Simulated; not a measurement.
# Cu4O6Bi4, PBE +U: a self-consistent calculation at fixed positions

Program: an electronic-structure code (development build), plane waves with its own PAW datasets. The cell is a known structure type with other elements put in, at an estimated volume. It was generated, and needn't be a real material.

## Input

Lengths are in Å, energies in eV and positions fractional. Keys for the starting density, mixing and convergence are left out.

```yaml
crystal:
  lattice:
    - [0.0, 6.310651, 0.0]
    - [6.310651, 0.0, 0.0]
    - [3.15532599, 3.15532599, -5.72919717]
  atoms:
    - { symbol: Cu, position: [0.5, 0.5, 0.0], spin: 1.0 }
    - { symbol: Cu, position: [0.5, 0.0, 0.5], spin: 1.0 }
    - { symbol: Cu, position: [0.0, 0.5, 0.0], spin: 1.0 }
    - { symbol: Cu, position: [0.5, 0.5, 0.5], spin: 1.0 }
    - { symbol: O, position: [0.394, 0.144, 0.712], spin: 0.0 }
    - { symbol: O, position: [0.144, 0.394, 0.212], spin: 0.0 }
    - { symbol: O, position: [0.606, 0.856, 0.288], spin: 0.0 }
    - { symbol: O, position: [0.856, 0.606, 0.788], spin: 0.0 }
    - { symbol: Bi, position: [0.0, 0.0, 0.0], spin: 0.0 }
    - { symbol: Bi, position: [0.0, 0.5, 0.5], spin: 0.0 }
    - { symbol: Bi, position: [0.5, 0.0, 0.0], spin: 0.0 }
    - { symbol: Bi, position: [0.0, 0.0, 0.5], spin: 0.0 }
    - { symbol: O, position: [0.625, 0.375, 0.25], spin: 0.0 }
    - { symbol: O, position: [0.375, 0.625, 0.75], spin: 0.0 }
kpoints:
  mp_grid: { grid: [3, 3, 3], shift: [0.0, 0.0, 0.5] }
magnetization:
  spin_polarized: true
scf:
  occupations: { method: fermi_dirac, width: 0.0247 }
hamiltonian:
  pseudopotentials: { kind: paw }
  xc: pbe
  hubbard: { projectors: atomic, sites: [{ species: Cu, l: d, u_eff: 5.48 }] }
basis:
  ecutwfc: 420
```

## Result

- Free energy: -79477.6323 eV per cell, -5676.9737 eV per atom (its zero depends on the PAW datasets)
- Energy extrapolated to zero smearing: -79477.6244 eV per cell
- Valence electrons: 172
- k-points at the start of the run: 6
- Spin: collinear
- Total spin moment of the cell: about 0.4 μB

Electrons near each atom are the smooth valence density's integral over a sphere (radii in Å: Cu 1.40, O 0.95, Bi 1.40). The spheres may overlap, only waves up to 11 Å⁻¹ are summed, and the values aren't ionic charges. The spin moments are the program's own, from other spheres that don't overlap.

| Atom | Electrons | Spin moment, μB |
|---|---|---|
| Cu 1 | 18.67 | 0.05 |
| Cu 2 | 18.67 | 0.05 |
| Cu 3 | 18.67 | 0.05 |
| Cu 4 | 18.67 | 0.05 |
| O 5 | 5.63 | 0.02 |
| O 6 | 5.63 | 0.02 |
| O 7 | 5.63 | 0.02 |
| O 8 | 5.63 | 0.02 |
| Bi 9 | 12.75 | 0.00 |
| Bi 10 | 12.75 | 0.00 |
| Bi 11 | 12.75 | 0.00 |
| Bi 12 | 12.75 | 0.00 |
| O 13 | 5.50 | 0.06 |
| O 14 | 5.50 | 0.06 |

Long-wave Fourier components of the smooth valence density, as its integral over the cell times exp(-iG·r), in electrons:

| h k l | d, Å | Re | Im |
|---|---|---|---|
| 0 1 0 | 5.528 | -20.4 | 0.00 |
| 0 1 1 | 5.528 | -20.4 | 0.00 |
| 1 0 0 | 5.528 | -20.4 | 0.00 |
| 1 0 1 | 5.528 | 20.4 | 0.00 |
| 1 1 0 | 3.521 | -9.02 | 0.00 |
| 1 1 2 | 3.521 | 9.02 | 0.00 |
| 1 -1 1 | 3.521 | 9.02 | 0.00 |
| 1 -1 -1 | 3.521 | -9.02 | 0.00 |
| 0 1 2 | 3.268 | -11.1 | 0.00 |
| 0 1 -1 | 3.268 | -11.1 | 0.00 |
| 1 0 2 | 3.268 | -11.1 | 0.00 |
| 1 0 -1 | 3.268 | 11.1 | 0.00 |
| 0 2 1 | 3.155 | 27.5 | 0.00 |
| 2 0 1 | 3.155 | -27.5 | 0.00 |

This state isn't known to be the ground state.
